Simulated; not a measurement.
# Ag2La2Sb4, r2SCAN: a self-consistent calculation at fixed positions

Program: an electronic-structure code (development build), plane waves with its own PAW datasets. The cell matches entry 1509437 of the Crystallography Open Database, at 0.962 times its volume per atom.

## Input

Lengths are in Å, energies in eV and positions fractional. Keys for the starting density, mixing and convergence are left out.

```yaml
crystal:
  lattice:
    - [4.30231618, 0.0, 0.0]
    - [0.0, 4.30231618, 0.0]
    - [0.0, 0.0, 10.64672737]
  atoms:
    - { symbol: Ag, position: [0.75, 0.25, 0.0] }
    - { symbol: Ag, position: [0.25, 0.75, 0.0] }
    - { symbol: La, position: [0.25, 0.25, 0.7651] }
    - { symbol: La, position: [0.75, 0.75, 0.2349] }
    - { symbol: Sb, position: [0.25, 0.25, 0.322] }
    - { symbol: Sb, position: [0.75, 0.75, 0.678] }
    - { symbol: Sb, position: [0.75, 0.25, 0.5] }
    - { symbol: Sb, position: [0.25, 0.75, 0.5] }
kpoints:
  mp_grid: { grid: [4, 4, 2], shift: [0.0, 0.0, 0.0] }
magnetization:
  spin_polarized: false
scf:
  occupations: { method: fermi_dirac }
  lower_state_search: "off"
hamiltonian:
  pseudopotentials: { kind: paw }
  xc: r2scan
basis:
  ecutwfc: 500
```

## Result

- Free energy: -53732.9230 eV per cell, -6716.6154 eV per atom (its zero depends on the PAW datasets)
- Energy extrapolated to zero smearing: -53732.8638 eV per cell
- Valence electrons: 120
- k-points at the start of the run: 12
- Spin: not polarised

Electrons near each atom are the smooth valence density's integral over a sphere (radii in Å: Ag 1.40, La 1.40, Sb 1.40). The spheres may overlap, only waves up to 11 Å⁻¹ are summed, and the values aren't ionic charges.

| Atom | Electrons |
|---|---|
| Ag 1 | 18.01 |
| Ag 2 | 18.01 |
| La 3 | 8.26 |
| La 4 | 8.26 |
| Sb 5 | 13.40 |
| Sb 6 | 13.40 |
| Sb 7 | 13.33 |
| Sb 8 | 13.33 |

Long-wave Fourier components of the smooth valence density, as its integral over the cell times exp(-iG·r), in electrons:

| h k l | d, Å | Re | Im |
|---|---|---|---|
| 0 0 1 | 10.647 | -2.35 | 0.00 |
| 0 0 2 | 5.323 | 27.3 | 0.00 |
| 0 1 1 | 3.989 | -7.90 | 0.00 |
| 0 1 -1 | 3.989 | 7.90 | 0.00 |
| 1 0 1 | 3.989 | -7.90 | 0.00 |
| 1 0 -1 | 3.989 | 7.90 | 0.00 |
| 0 0 3 | 3.549 | 25.1 | 0.00 |
| 0 1 2 | 3.346 | 16.9 | 0.00 |
| 0 1 -2 | 3.346 | -16.9 | 0.00 |
| 1 0 2 | 3.346 | 16.9 | 0.00 |
| 1 0 -2 | 3.346 | -16.9 | 0.00 |
| 1 1 0 | 3.042 | 17.4 | 0.00 |
| 1 -1 0 | 3.042 | -17.4 | 0.00 |
| 1 1 1 | 2.925 | 14.3 | 0.00 |

This state isn't known to be the ground state.
